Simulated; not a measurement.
# O4N4Nb3, r2SCAN: a self-consistent calculation at fixed positions

Program: an electronic-structure code (development build), plane waves with its own PAW datasets. The cell is a crystal's, with a point defect. It was generated, and needn't be a real material.

## Input

Lengths are in Å, energies in eV and positions fractional. Keys for the starting density, mixing and convergence are left out.

```yaml
crystal:
  lattice:
    - [5.084523, 0.028759, -0.027256]
    - [0.029124, 4.706648, 0.186117]
    - [-0.971558, 0.183644, 5.138204]
  atoms:
    - { symbol: O, position: [0.070523, 0.301942, 0.350365] }
    - { symbol: O, position: [0.90894, 0.796125, 0.133011] }
    - { symbol: O, position: [0.914127, 0.664845, 0.613969] }
    - { symbol: O, position: [0.070237, 0.167471, 0.797035] }
    - { symbol: "N", position: [0.461463, 0.731949, 0.486948] }
    - { symbol: "N", position: [0.561824, 0.229212, 0.997612] }
    - { symbol: "N", position: [0.590809, 0.235536, 0.566595] }
    - { symbol: "N", position: [0.438254, 0.721285, 0.976083] }
    - { symbol: Nb, position: [0.312424, 0.058488, 0.22373] }
    - { symbol: Nb, position: [0.72418, 0.906913, 0.769916] }
    - { symbol: Nb, position: [0.318898, 0.479534, 0.690214] }
kpoints:
  mp_grid: { grid: [4, 4, 4], shift: [0.0, 0.0, 0.5] }
magnetization:
  spin_polarized: false
scf:
  occupations: { method: cold, width: 0.0678 }
  lower_state_search: "off"
hamiltonian:
  pseudopotentials: { kind: paw }
  xc: r2scan
basis:
  ecutwfc: 500
```

## Result

- Free energy: -17500.0220 eV per cell, -1590.9111 eV per atom (its zero depends on the PAW datasets)
- Energy extrapolated to zero smearing: -17500.0208 eV per cell
- Valence electrons: 83
- k-points at the start of the run: 32
- Spin: not polarised

Electrons near each atom are the smooth valence density's integral over a sphere (radii in Å: O 0.95, N 1.02, Nb 1.40). The spheres may overlap, only waves up to 11 Å⁻¹ are summed, and the values aren't ionic charges.

| Atom | Electrons |
|---|---|
| O 1 | 5.63 |
| O 2 | 5.53 |
| O 3 | 5.72 |
| O 4 | 5.66 |
| N 5 | 5.20 |
| N 6 | 4.75 |
| N 7 | 4.97 |
| N 8 | 4.80 |
| Nb 9 | 11.63 |
| Nb 10 | 12.55 |
| Nb 11 | 12.41 |

Long-wave Fourier components of the smooth valence density, as its integral over the cell times exp(-iG·r), in electrons:

| h k l | d, Å | Re | Im |
|---|---|---|---|
| 0 0 1 | 5.121 | -2.61 | 11.8 |
| 1 0 0 | 4.990 | -6.27 | -5.76 |
| 0 1 0 | 4.696 | 6.69 | 0.61 |
| 1 0 -1 | 3.976 | 7.44 | 4.96 |
| 0 1 1 | 3.601 | 5.46 | -5.45 |
| 1 1 0 | 3.465 | -10.7 | 6.26 |
| 1 -1 0 | 3.376 | 9.59 | 6.58 |
| 0 1 -1 | 3.337 | 12.3 | 7.93 |
| 1 0 1 | 3.273 | -8.98 | -0.71 |
| 1 -1 -1 | 3.094 | 17.5 | -9.60 |
| 1 1 -1 | 2.978 | 15.1 | -3.64 |
| 1 1 1 | 2.772 | -10.1 | 3.97 |
| 1 -1 1 | 2.606 | -10.9 | 2.11 |
| 0 0 2 | 2.561 | -8.49 | -6.78 |

This state isn't known to be the ground state.
